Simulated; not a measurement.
# Li2K2Se2, PBE: a self-consistent calculation at fixed positions

Program: an electronic-structure code (development build), plane waves with its own PAW datasets. The cell matches entry 7222979 of the Crystallography Open Database, at 1.011 times its volume per atom.

## Input

Lengths are in Å, energies in eV and positions fractional. Keys for the starting density, mixing and convergence are left out.

```yaml
crystal:
  lattice:
    - [4.533259, 0.0, 0.0]
    - [0.0, 4.533259, 0.0]
    - [0.0, 0.0, 7.267064]
  atoms:
    - { symbol: Li, position: [0.75, 0.25, 0.0] }
    - { symbol: Li, position: [0.25, 0.75, 0.0] }
    - { symbol: K, position: [0.25, 0.25, 0.6453] }
    - { symbol: K, position: [0.75, 0.75, 0.3547] }
    - { symbol: Se, position: [0.25, 0.25, 0.1996] }
    - { symbol: Se, position: [0.75, 0.75, 0.8004] }
kpoints:
  mp_grid: { grid: [4, 4, 3], shift: [0.5, 0.5, 0.0] }
magnetization:
  spin_polarized: false
scf:
  occupations: { method: fermi_dirac }
  lower_state_search: "off"
hamiltonian:
  pseudopotentials: { kind: paw }
  xc: pbe
basis:
  ecutwfc: 420
```

## Result

- Free energy: -14430.4070 eV per cell, -2405.0678 eV per atom (its zero depends on the PAW datasets)
- Energy extrapolated to zero smearing: -14430.4070 eV per cell
- Valence electrons: 56
- k-points at the start of the run: 6
- Spin: not polarised

Electrons near each atom are the smooth valence density's integral over a sphere (radii in Å: Li 1.40, K 1.40, Se 1.40). The spheres may overlap, only waves up to 11 Å⁻¹ are summed, and the values aren't ionic charges.

| Atom | Electrons |
|---|---|
| Li 1 | 2.67 |
| Li 2 | 2.67 |
| K 3 | 7.84 |
| K 4 | 7.84 |
| Se 5 | 15.05 |
| Se 6 | 15.05 |

Long-wave Fourier components of the smooth valence density, as the integral over the cell of the density times exp(-iG·r), in electrons:

| h k l | d, Å | Re | Im |
|---|---|---|---|
| 0 0 1 | 7.267 | 5.05 | 0.00 |
| 0 1 1 | 3.846 | -14.4 | 0.00 |
| 0 1 -1 | 3.846 | 14.4 | 0.00 |
| 1 0 1 | 3.846 | -14.4 | 0.00 |
| 1 0 -1 | 3.846 | 14.4 | 0.00 |
| 0 0 2 | 3.634 | -18.8 | 0.00 |
| 1 1 0 | 3.205 | -29.8 | 0.00 |
| 1 -1 0 | 3.205 | 29.8 | 0.00 |
| 1 1 1 | 2.933 | 3.05 | 0.00 |
| 1 1 -1 | 2.933 | 3.05 | 0.00 |
| 1 -1 1 | 2.933 | -3.05 | 0.00 |
| 1 -1 -1 | 2.933 | -3.05 | 0.00 |
| 0 1 2 | 2.835 | -21.7 | 0.00 |
| 0 1 -2 | 2.835 | 21.7 | 0.00 |

This state isn't known to be the ground state.
